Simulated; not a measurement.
# FBr5Y4N2, r2SCAN: a self-consistent calculation at fixed positions

Program: an electronic-structure code (development build), plane waves with its own PAW datasets. The cell is a crystal's, with a point defect. It was generated, and needn't be a real material.

## Input

Lengths are in Å, energies in eV and positions fractional. Keys for the starting density, mixing and convergence are left out.

```yaml
crystal:
  lattice:
    - [0.012204, 3.985223, -0.034116]
    - [7.945755, -1.968483, -0.006489]
    - [-2.879925, 2.062878, -9.199443]
  atoms:
    - { symbol: F, position: [0.792873, 0.658616, 0.114655] }
    - { symbol: Br, position: [0.234925, 0.348489, 0.889248] }
    - { symbol: Br, position: [0.962813, 0.626884, 0.746901] }
    - { symbol: Br, position: [0.039518, 0.361706, 0.258823] }
    - { symbol: Br, position: [0.667764, 0.812713, 0.485542] }
    - { symbol: Br, position: [0.331724, 0.184179, 0.504713] }
    - { symbol: "Y", position: [0.114278, 0.985819, 0.705625] }
    - { symbol: "Y", position: [0.872491, 0.020337, 0.292803] }
    - { symbol: "N", position: [0.579974, 0.987079, 0.838869] }
    - { symbol: "N", position: [0.393086, 0.9899, 0.16241] }
    - { symbol: "Y", position: [0.400264, 0.779367, 0.946127] }
    - { symbol: "Y", position: [0.595239, 0.227615, 0.055992] }
kpoints:
  mp_grid: { grid: [5, 3, 2], shift: [0.5, 0.5, 0.5] }
magnetization:
  spin_polarized: false
scf:
  occupations: { method: gaussian, width: 0.1434 }
  lower_state_search: "off"
hamiltonian:
  pseudopotentials: { kind: paw }
  xc: r2scan
basis:
  ecutwfc: 500
```

## Result

- Free energy: -31005.9072 eV per cell, -2583.8256 eV per atom (its zero depends on the PAW datasets)
- Energy extrapolated to zero smearing: -31005.9072 eV per cell
- Valence electrons: 96
- k-points at the start of the run: 15
- Spin: not polarised

Electrons near each atom are the smooth valence density's integral over a sphere (radii in Å: F 0.96, Br 1.40, Y 1.40, N 1.02). The spheres may overlap, only waves up to 11 Å⁻¹ are summed, and the values aren't ionic charges.

| Atom | Electrons |
|---|---|
| F 1 | 6.65 |
| Br 2 | 6.20 |
| Br 3 | 6.21 |
| Br 4 | 6.22 |
| Br 5 | 6.19 |
| Br 6 | 6.22 |
| Y 7 | 8.84 |
| Y 8 | 8.87 |
| N 9 | 4.88 |
| N 10 | 4.87 |
| Y 11 | 8.96 |
| Y 12 | 8.87 |

Long-wave Fourier components of the smooth valence density, as its integral over the cell times exp(-iG·r), in electrons:

| h k l | d, Å | Re | Im |
|---|---|---|---|
| 0 0 1 | 9.190 | 15.2 | -1.05 |
| 0 1 0 | 7.593 | 20.8 | 0.86 |
| 0 1 -1 | 6.955 | 2.49 | 1.28 |
| 0 1 1 | 5.150 | -13.6 | 1.54 |
| 0 0 2 | 4.595 | -3.67 | -0.97 |
| 0 1 -2 | 4.580 | -5.66 | -0.67 |
| 0 2 -1 | 3.947 | -6.18 | -1.70 |
| 1 -1 1 | 3.834 | -8.96 | -2.60 |
| 1 0 0 | 3.828 | -2.45 | 1.42 |
| 0 2 0 | 3.796 | -1.57 | -0.81 |
| 1 0 1 | 3.738 | 1.03 | 0.33 |
| 1 -1 0 | 3.695 | 0.37 | -1.76 |
| 0 1 2 | 3.498 | -4.94 | 1.44 |
| 0 2 -2 | 3.478 | -16.0 | -0.66 |

This state isn't known to be the ground state.
